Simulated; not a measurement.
# Ru2Pb6, PBE with spin-orbit coupling: a self-consistent calculation at fixed positions

Program: an electronic-structure code (development build), plane waves with its own PAW datasets. The cell is a known structure type with other elements put in, at an estimated volume. It was generated, and needn't be a real material.

## Input

Lengths are in Å, energies in eV and positions fractional. Keys for the starting density, mixing and convergence are left out.

```yaml
crystal:
  lattice:
    - [6.47551512, 0.0, 0.0]
    - [-3.23775806, 5.60796139, 0.0]
    - [0.0, 0.0, 5.84817604]
  atoms:
    - { symbol: Ru, position: [0.0, 0.0, 0.0], spin: 2, spin_axis: [0.0, 0.0, 1.0] }
    - { symbol: Ru, position: [0.0, 0.0, 0.5], spin: 2, spin_axis: [0.0, 0.0, 1.0] }
    - { symbol: Pb, position: [0.3107, 0.3107, 0.25] }
    - { symbol: Pb, position: [0.0, 0.3107, 0.75] }
    - { symbol: Pb, position: [0.6893, 0.0, 0.25] }
    - { symbol: Pb, position: [0.6893, 0.6893, 0.75] }
    - { symbol: Pb, position: [0.0, 0.6893, 0.25] }
    - { symbol: Pb, position: [0.3107, 0.0, 0.75] }
kpoints:
  mp_grid: { grid: [3, 3, 3], shift: [0.0, 0.0, 0.0] }
magnetization:
  noncollinear: true
  spin_orbit: true
scf:
  occupations: { method: fermi_dirac }
hamiltonian:
  pseudopotentials: { kind: paw_fr }
  xc: pbe
basis:
  ecutwfc: 420
```

## Result

- Free energy: -83424.8805 eV per cell, -10428.1101 eV per atom (its zero depends on the PAW datasets)
- Energy extrapolated to zero smearing: -83424.7672 eV per cell
- Valence electrons: 116
- k-points at the start of the run: 6
- Spin: spinor wavefunctions, with every site's spin moment under 0.01 μB

Electrons near each atom are the smooth valence density's integral over a sphere (radii in Å: Ru 1.40, Pb 1.40). The spheres may overlap, only waves up to 11 Å⁻¹ are summed, and the values aren't ionic charges.

| Atom | Electrons |
|---|---|
| Ru 1 | 15.94 |
| Ru 2 | 15.94 |
| Pb 3 | 12.25 |
| Pb 4 | 12.25 |
| Pb 5 | 12.25 |
| Pb 6 | 12.25 |
| Pb 7 | 12.25 |
| Pb 8 | 12.25 |

Long-wave Fourier components of the smooth valence density, as its integral over the cell times exp(-iG·r), in electrons:

| h k l | d, Å | Re | Im |
|---|---|---|---|
| 0 1 0 | 5.608 | 33.3 | 0.00 |
| 1 0 0 | 5.608 | 33.3 | 0.00 |
| 1 -1 0 | 5.608 | 33.3 | 0.00 |
| 1 1 0 | 3.238 | -2.88 | 0.00 |
| 1 -2 0 | 3.238 | -2.88 | 0.00 |
| 2 -1 0 | 3.238 | -2.88 | 0.00 |
| 0 0 2 | 2.924 | -24.5 | 0.00 |
| 1 1 1 | 2.833 | 35.8 | 0.00 |
| 1 1 -1 | 2.833 | -35.8 | 0.00 |
| 1 -2 1 | 2.833 | 35.8 | 0.00 |
| 1 -2 -1 | 2.833 | -35.8 | 0.00 |
| 2 -1 1 | 2.833 | -35.8 | 0.00 |
| 2 -1 -1 | 2.833 | 35.8 | 0.00 |
| 0 2 0 | 2.804 | 12.4 | 0.00 |

This state isn't known to be the ground state.
